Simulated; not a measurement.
# Tl2Zr2Sb2, PBE: a self-consistent calculation at fixed positions

Program: an electronic-structure code (development build), plane waves with its own PAW datasets. The cell is a known structure type with other elements put in, then strained and with its atoms displaced. It was generated, and needn't be a real material.

## Input

Lengths are in Å, energies in eV and positions fractional. Keys for the starting density, mixing and convergence are left out.

```yaml
crystal:
  lattice:
    - [2.353721, 4.0203, 0.025283]
    - [-2.314752, 3.997802, -0.025308]
    - [0.085552, -2.4e-05, 7.880869]
  atoms:
    - { symbol: Tl, position: [0.32913, 0.320758, 0.249535] }
    - { symbol: Tl, position: [0.653483, 0.671097, 0.764546] }
    - { symbol: Zr, position: [0.993262, 0.012764, 0.993398] }
    - { symbol: Zr, position: [0.007549, 0.008056, 0.501704] }
    - { symbol: Sb, position: [0.338874, 0.318415, 0.744329] }
    - { symbol: Sb, position: [0.672842, 0.644925, 0.246204] }
kpoints:
  mp_grid: { grid: [5, 5, 3], shift: [0.5, 0.0, 0.5] }
magnetization:
  spin_polarized: false
scf:
  occupations: { method: fermi_dirac }
  lower_state_search: "off"
hamiltonian:
  pseudopotentials: { kind: paw }
  xc: pbe
basis:
  ecutwfc: 420
```

## Result

- Free energy: -44221.5420 eV per cell, -7370.2570 eV per atom (its zero depends on the PAW datasets)
- Energy extrapolated to zero smearing: -44221.4576 eV per cell
- Valence electrons: 80
- k-points at the start of the run: 38
- Spin: not polarised

Electrons near each atom are the smooth valence density's integral over a sphere (radii in Å: Tl 1.40, Zr 1.40, Sb 1.40). The spheres may overlap, only waves up to 11 Å⁻¹ are summed, and the values aren't ionic charges.

| Atom | Electrons |
|---|---|
| Tl 1 | 11.61 |
| Tl 2 | 11.62 |
| Zr 3 | 9.85 |
| Zr 4 | 9.83 |
| Sb 5 | 13.30 |
| Sb 6 | 13.29 |

Long-wave Fourier components of the smooth valence density, as its integral over the cell times exp(-iG·r), in electrons:

| h k l | d, Å | Re | Im |
|---|---|---|---|
| 0 0 1 | 7.880 | 0.93 | 0.50 |
| 1 0 0 | 4.051 | -4.67 | -0.15 |
| 0 1 0 | 4.017 | -3.82 | -2.55 |
| 1 1 0 | 4.009 | -4.30 | -2.65 |
| 0 0 2 | 3.940 | -23.7 | 0.74 |
| 1 0 1 | 3.630 | 3.30 | 0.75 |
| 0 1 -1 | 3.606 | -3.05 | -1.08 |
| 1 0 -1 | 3.575 | -4.02 | 2.75 |
| 1 1 -1 | 3.573 | 3.56 | -0.85 |
| 1 1 1 | 3.573 | -4.00 | -0.61 |
| 0 1 1 | 3.552 | 2.31 | 2.93 |
| 1 0 2 | 2.851 | 24.9 | 0.30 |
| 0 1 -2 | 2.839 | 26.6 | 0.21 |
| 1 1 -2 | 2.810 | 24.1 | 0.00 |

This state isn't known to be the ground state.
